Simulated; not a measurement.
# TiCoSn, a composed functional: a self-consistent calculation at fixed positions

Program: an electronic-structure code (development build), plane waves with its own PAW datasets. The cell matches entry 1540334 of the Crystallography Open Database, at 1.030 times its volume per atom.

## Input

Lengths are in Å, energies in eV and positions fractional. Keys for the starting density, mixing and convergence are left out.

```yaml
crystal:
  lattice:
    - [0.0, 3.034664, 3.034664]
    - [3.034664, 0.0, 3.034664]
    - [3.034664, 3.034664, 0.0]
  atoms:
    - { symbol: Ti, position: [0.25, 0.25, 0.25], spin: 1.0 }
    - { symbol: Co, position: [0.0, 0.0, 0.0], spin: 3.0 }
    - { symbol: Sn, position: [0.5, 0.5, 0.5] }
kpoints:
  mp_grid: { grid: [5, 5, 5], shift: [0, 0, 0] }
magnetization:
  spin_polarized: true
scf:
  occupations: { method: gaussian, width: 0.1898 }
hamiltonian:
  pseudopotentials: { kind: paw }
  xc:
    exchange: pbe
    correlation: pbe
    exx: { coeff: 0.344, omega: 0.16 }
basis:
  ecutwfc: 420
```

## Result

- Free energy: -13652.0290 eV per cell, -4550.6763 eV per atom (its zero depends on the PAW datasets)
- Energy extrapolated to zero smearing: -13652.0212 eV per cell
- Valence electrons: 43
- k-points at the start of the run: 10
- Spin: collinear
- Total spin moment of the cell: about 1.9 μB

Electrons near each atom are the smooth valence density's integral over a sphere (radii in Å: Ti 1.40, Co 1.39, Sn 1.40). The spheres may overlap, only waves up to 11 Å⁻¹ are summed, and the values aren't ionic charges. The spin moments are the program's own, from other spheres that don't overlap.

| Atom | Electrons | Spin moment, μB |
|---|---|---|
| Ti 1 | 11.10 | -0.05 |
| Co 2 | 16.38 | 2.02 |
| Sn 3 | 12.60 | 0.00 |

Long-wave Fourier components of the smooth valence density, as its integral over the cell times exp(-iG·r), in electrons:

| h k l | d, Å | Re | Im |
|---|---|---|---|
| 0 0 1 | 3.504 | 4.22 | -8.03 |
| 0 1 0 | 3.504 | 4.22 | -8.03 |
| 1 0 0 | 3.504 | 4.22 | -8.03 |
| 1 1 1 | 3.504 | 4.22 | 8.03 |
| 0 1 1 | 3.035 | 13.6 | 0.00 |
| 1 0 1 | 3.035 | 13.6 | 0.00 |
| 1 1 0 | 3.035 | 13.6 | 0.00 |
| 0 1 -1 | 2.146 | 21.1 | 0.00 |
| 1 0 -1 | 2.146 | 21.1 | 0.00 |
| 1 1 2 | 2.146 | 21.1 | 0.00 |
| 1 -1 0 | 2.146 | 21.1 | 0.00 |
| 1 2 1 | 2.146 | 21.1 | 0.00 |
| 2 1 1 | 2.146 | 21.1 | 0.00 |
| 1 1 -1 | 1.830 | 4.31 | -4.18 |

This state isn't known to be the ground state.
